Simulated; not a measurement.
# Bi4O8Br2Er2, a composed functional: a self-consistent calculation at fixed positions

Program: an electronic-structure code (development build), plane waves with its own PAW datasets. The cell is a slab in vacuum. It was generated, and needn't be a real material.

## Input

Lengths are in Å, energies in eV and positions fractional. Keys for the starting density, mixing and convergence are left out.

```yaml
crystal:
  lattice:
    - [9.018548, 0.0, 0.0]
    - [-0.00393, 3.797654, 0.0]
    - [0.0, 0.0, 23.22807575]
  atoms:
    - { symbol: Bi, position: [0.719216, 0.423986, 0.38162792] }
    - { symbol: Bi, position: [0.735944, 0.498862, 0.5340751] }
    - { symbol: Bi, position: [0.285642, 0.493536, 0.36593647] }
    - { symbol: Bi, position: [0.271509, 0.464275, 0.54003041] }
    - { symbol: O, position: [0.850907, 0.534672, 0.45923059] }
    - { symbol: O, position: [0.839034, 0.500313, 0.61937137] }
    - { symbol: O, position: [0.863833, 0.030258, 0.37441588] }
    - { symbol: O, position: [0.838135, 0.009911, 0.53734673] }
    - { symbol: O, position: [0.135465, 0.502147, 0.45421429] }
    - { symbol: O, position: [0.160882, 0.477308, 0.61314514] }
    - { symbol: O, position: [0.131958, 0.025826, 0.3766329] }
    - { symbol: O, position: [0.151216, 0.015068, 0.53470276] }
    - { symbol: Br, position: [0.498349, 0.003184, 0.45311145] }
    - { symbol: Br, position: [0.49413, 0.966638, 0.63406353] }
    - { symbol: Er, position: [0.984096, 0.020594, 0.45379798] }
    - { symbol: Er, position: [0.994756, 0.985071, 0.62411533] }
kpoints:
  mp_grid: { grid: [2, 5, 1], shift: [0.5, 0.5, 0.0] }
magnetization:
  spin_polarized: false
scf:
  occupations: { method: gaussian, width: 0.0144 }
  lower_state_search: "off"
hamiltonian:
  pseudopotentials: { kind: paw }
  xc:
    exchange: { pbe: { weight: 1.0, kappa: 0.523, mu: 0.2212 } }
    correlation: pbe
efield:
  axis: 3
  dipole_correction: true
  amplitude: -0.284
basis:
  ecutwfc: 420
```

## Result

- Free energy: -83771.6956 eV per cell, -5235.7310 eV per atom (its zero depends on the PAW datasets)
- Energy extrapolated to zero smearing: -83771.6913 eV per cell
- Valence electrons: 166
- k-points at the start of the run: 5
- Spin: not polarised

Electrons near each atom are the smooth valence density's integral over a sphere (radii in Å: Bi 1.40, O 0.95, Br 1.40, Er 1.40). The spheres may overlap, only waves up to 11 Å⁻¹ are summed, and the values aren't ionic charges.

| Atom | Electrons |
|---|---|
| Bi 1 | 12.85 |
| Bi 2 | 13.06 |
| Bi 3 | 12.58 |
| Bi 4 | 13.03 |
| O 5 | 5.79 |
| O 6 | 5.57 |
| O 7 | 5.66 |
| O 8 | 5.75 |
| O 9 | 5.58 |
| O 10 | 5.66 |
| O 11 | 5.51 |
| O 12 | 5.69 |
| Br 13 | 6.03 |
| Br 14 | 5.92 |
| Er 15 | 20.29 |
| Er 16 | 19.88 |

Long-wave Fourier components of the smooth valence density, as its integral over the cell times exp(-iG·r), in electrons:

| h k l | d, Å | Re | Im |
|---|---|---|---|
| 0 0 1 | 23.228 | -138 | -2.78 |
| 0 0 2 | 11.614 | 69.8 | 3.85 |
| 1 0 0 | 9.018 | 47.5 | 3.17 |
| 1 0 1 | 8.407 | -40.9 | 2.96 |
| 1 0 -1 | 8.407 | -40.2 | -10.5 |
| 0 0 3 | 7.743 | -1.16 | -3.16 |
| 1 0 2 | 7.123 | 21.6 | -3.01 |
| 1 0 -2 | 7.123 | 24.1 | 12.2 |
| 1 0 3 | 5.875 | 1.86 | -3.73 |
| 1 0 -3 | 5.875 | -7.15 | -4.37 |
| 0 0 4 | 5.807 | -34.5 | 2.16 |
| 1 0 4 | 4.882 | -17.8 | 14.3 |
| 1 0 -4 | 4.882 | -3.99 | -10.9 |
| 0 0 5 | 4.646 | 29.0 | -2.18 |

This state isn't known to be the ground state.
